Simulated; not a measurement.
# Ca4Si6Ag2, PBEsol: a self-consistent calculation at fixed positions

Program: an electronic-structure code (development build), plane waves with its own PAW datasets. The cell is strained, with displaced atoms. It was generated, and needn't be a real material.

## Input

Lengths are in Å, energies in eV and positions fractional. Keys for the starting density, mixing and convergence are left out.

```yaml
crystal:
  lattice:
    - [-4.210238, 7.299567, 0.005551]
    - [4.225521, 0.012165, 4.397848]
    - [4.231724, 7.311981, 0.014283]
  atoms:
    - { symbol: Ca, position: [0.249587, 0.49896, 0.763063] }
    - { symbol: Ca, position: [0.753718, 0.48016, 0.237191] }
    - { symbol: Ca, position: [0.226999, 0.46725, 0.269454] }
    - { symbol: Ca, position: [0.734868, 0.467213, 0.760627] }
    - { symbol: Si, position: [0.838494, 0.000157, 0.31151] }
    - { symbol: Si, position: [0.182821, 0.010557, 0.653301] }
    - { symbol: Si, position: [0.651022, 0.947847, 0.183037] }
    - { symbol: Si, position: [0.335703, 0.041421, 0.799131] }
    - { symbol: Si, position: [0.150029, 0.994416, 0.165852] }
    - { symbol: Si, position: [0.878465, 0.0176, 0.81245] }
    - { symbol: Ag, position: [0.670276, 0.038272, 0.651307] }
    - { symbol: Ag, position: [0.325362, 0.025188, 0.343263] }
kpoints:
  mp_grid: { grid: [3, 4, 3], shift: [0.0, 0.5, 0.0] }
magnetization:
  spin_polarized: false
scf:
  occupations: { method: fermi_dirac }
  lower_state_search: "off"
hamiltonian:
  pseudopotentials: { kind: paw }
  xc: pbesol
basis:
  ecutwfc: 420
```

## Result

- Free energy: -25953.0726 eV per cell, -2162.7561 eV per atom (its zero depends on the PAW datasets)
- Energy extrapolated to zero smearing: -25953.0209 eV per cell
- Valence electrons: 102
- k-points at the start of the run: 18
- Spin: not polarised

Electrons near each atom are the smooth valence density's integral over a sphere (radii in Å: Ca 1.40, Si 1.40, Ag 1.40). The spheres may overlap, only waves up to 11 Å⁻¹ are summed, and the values aren't ionic charges.

| Atom | Electrons |
|---|---|
| Ca 1 | 8.43 |
| Ca 2 | 8.44 |
| Ca 3 | 8.40 |
| Ca 4 | 8.37 |
| Si 5 | 3.43 |
| Si 6 | 3.82 |
| Si 7 | 3.29 |
| Si 8 | 3.48 |
| Si 9 | 3.34 |
| Si 10 | 3.36 |
| Ag 11 | 18.18 |
| Ag 12 | 18.31 |

Long-wave Fourier components of the smooth valence density, as its integral over the cell times exp(-iG·r), in electrons:

| h k l | d, Å | Re | Im |
|---|---|---|---|
| 1 0 1 | 7.306 | -11.3 | -0.57 |
| 0 1 1 | 5.632 | -15.6 | 3.39 |
| 1 -1 0 | 5.616 | -13.4 | -3.70 |
| 0 0 1 | 5.615 | -16.3 | -0.28 |
| 1 0 0 | 5.614 | -11.8 | -0.78 |
| 0 1 0 | 4.394 | 15.0 | -10.3 |
| 1 -1 -1 | 4.221 | 25.4 | 5.09 |
| 1 1 2 | 3.812 | 21.9 | -4.41 |
| 1 0 2 | 3.802 | 27.5 | 1.14 |
| 2 0 1 | 3.801 | 24.6 | 1.05 |
| 2 -1 1 | 3.797 | 25.1 | 6.96 |
| 1 1 1 | 3.770 | -12.4 | 4.96 |
| 1 -1 1 | 3.761 | -9.10 | -3.89 |
| 0 1 2 | 3.659 | 8.74 | 2.06 |

This state isn't known to be the ground state.
